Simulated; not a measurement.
# CeDy, PBE: a self-consistent calculation at fixed positions

Program: an electronic-structure code (development build), plane waves with its own PAW datasets. The cell is a known structure type with other elements put in, at an estimated volume. It was generated, and needn't be a real material.

## Input

Lengths are in Å, energies in eV and positions fractional. Keys for the starting density, mixing and convergence are left out.

```yaml
crystal:
  lattice:
    - [4.292482, 0.0, 0.0]
    - [0.0, 4.292482, 0.0]
    - [0.0, 0.0, 4.292482]
  atoms:
    - { symbol: Ce, position: [0.0, 0.0, 0.0] }
    - { symbol: Dy, position: [0.5, 0.5, 0.5] }
kpoints:
  mp_grid: { grid: [4, 4, 4], shift: [0.5, 0.5, 0.5] }
magnetization:
  spin_polarized: false
scf:
  occupations: { method: cold, width: 0.0565 }
  lower_state_search: "off"
hamiltonian:
  pseudopotentials: { kind: paw }
  xc: pbe
basis:
  ecutwfc: 420
```

## Result

- Free energy: -17176.3544 eV per cell, -8588.1772 eV per atom (its zero depends on the PAW datasets)
- Energy extrapolated to zero smearing: -17176.3539 eV per cell
- Valence electrons: 32
- k-points at the start of the run: 4
- Spin: not polarised

Electrons near each atom are the smooth valence density's integral over a sphere (radii in Å: Ce 1.40, Dy 1.40). The spheres may overlap, only waves up to 11 Å⁻¹ are summed, and the values aren't ionic charges.

| Atom | Electrons |
|---|---|
| Ce 1 | 9.29 |
| Dy 2 | 17.82 |

Long-wave Fourier components of the smooth valence density, as its integral over the cell times exp(-iG·r), in electrons:

| h k l | d, Å | Re | Im |
|---|---|---|---|
| 0 0 1 | 4.293 | -8.30 | 0.00 |
| 0 1 0 | 4.293 | -8.30 | 0.00 |
| 1 0 0 | 4.293 | -8.30 | 0.00 |
| 0 1 1 | 3.035 | 17.3 | 0.00 |
| 0 1 -1 | 3.035 | 17.3 | 0.00 |
| 1 0 1 | 3.035 | 17.3 | 0.00 |
| 1 0 -1 | 3.035 | 17.3 | 0.00 |
| 1 1 0 | 3.035 | 17.3 | 0.00 |
| 1 -1 0 | 3.035 | 17.3 | 0.00 |
| 1 1 1 | 2.478 | -7.77 | 0.00 |
| 1 1 -1 | 2.478 | -7.77 | 0.00 |
| 1 -1 1 | 2.478 | -7.77 | 0.00 |
| 1 -1 -1 | 2.478 | -7.77 | 0.00 |
| 0 0 2 | 2.146 | 11.8 | 0.00 |

A later search on this cell and these settings reached a state 14 meV per atom lower, so the state above isn't the ground state.
